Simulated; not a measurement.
# SO4Hg, PBE: a self-consistent calculation at fixed positions

Program: an electronic-structure code (development build), plane waves with its own PAW datasets. The cell is a known structure type with other elements put in, then strained and with its atoms displaced. It was generated, and needn't be a real material.

## Input

Lengths are in Å, energies in eV and positions fractional. Keys for the starting density, mixing and convergence are left out.

```yaml
crystal:
  lattice:
    - [0.083827, 3.818768, 3.909117]
    - [3.737187, 0.087547, 3.905398]
    - [3.853013, 3.930874, -0.028279]
  atoms:
    - { symbol: S, position: [0.007581, 0.986595, 0.011338] }
    - { symbol: O, position: [0.891307, 0.860696, 0.870695] }
    - { symbol: O, position: [0.897769, 0.868113, 0.351584] }
    - { symbol: O, position: [0.364429, 0.87172, 0.851158] }
    - { symbol: O, position: [0.880167, 0.375381, 0.886599] }
    - { symbol: Hg, position: [0.727323, 0.765255, 0.745239] }
kpoints:
  mp_grid: { grid: [4, 4, 4], shift: [0.5, 0.0, 0.0] }
magnetization:
  spin_polarized: false
scf:
  occupations: { method: fermi_dirac }
  lower_state_search: "off"
hamiltonian:
  pseudopotentials: { kind: paw }
  xc: pbe
basis:
  ecutwfc: 420
```

## Result

- Free energy: -16967.3159 eV per cell, -2827.8860 eV per atom (its zero depends on the PAW datasets)
- Energy extrapolated to zero smearing: -16967.3154 eV per cell
- Valence electrons: 50
- k-points at the start of the run: 32
- Spin: not polarised

Electrons near each atom are the smooth valence density's integral over a sphere (radii in Å: S 1.32, O 0.95, Hg 1.40). The spheres may overlap, only waves up to 11 Å⁻¹ are summed, and the values aren't ionic charges.

| Atom | Electrons |
|---|---|
| S 1 | 7.76 |
| O 2 | 5.94 |
| O 3 | 6.04 |
| O 4 | 6.36 |
| O 5 | 6.02 |
| Hg 6 | 21.49 |

Long-wave Fourier components of the smooth valence density, as the integral over the cell of the density times exp(-iG·r), in electrons:

| h k l | d, Å | Re | Im |
|---|---|---|---|
| 0 0 1 | 4.527 | 11.0 | 22.9 |
| 1 1 1 | 4.483 | 12.9 | -22.5 |
| 1 0 0 | 4.349 | 10.2 | 21.3 |
| 0 1 0 | 4.343 | 11.9 | 23.6 |
| 1 1 0 | 3.921 | -10.6 | -0.59 |
| 1 0 1 | 3.827 | -9.11 | -2.74 |
| 0 1 1 | 3.749 | -12.1 | 1.04 |
| 1 1 2 | 2.752 | 13.0 | 0.87 |
| 0 1 -1 | 2.747 | 13.2 | -1.33 |
| 2 1 1 | 2.731 | 13.1 | 0.49 |
| 1 0 -1 | 2.721 | 13.2 | 2.54 |
| 1 2 1 | 2.699 | 12.9 | 1.31 |
| 1 -1 0 | 2.610 | 12.1 | 0.84 |
| 1 1 -1 | 2.371 | -4.63 | 5.40 |

This state isn't known to be the ground state.
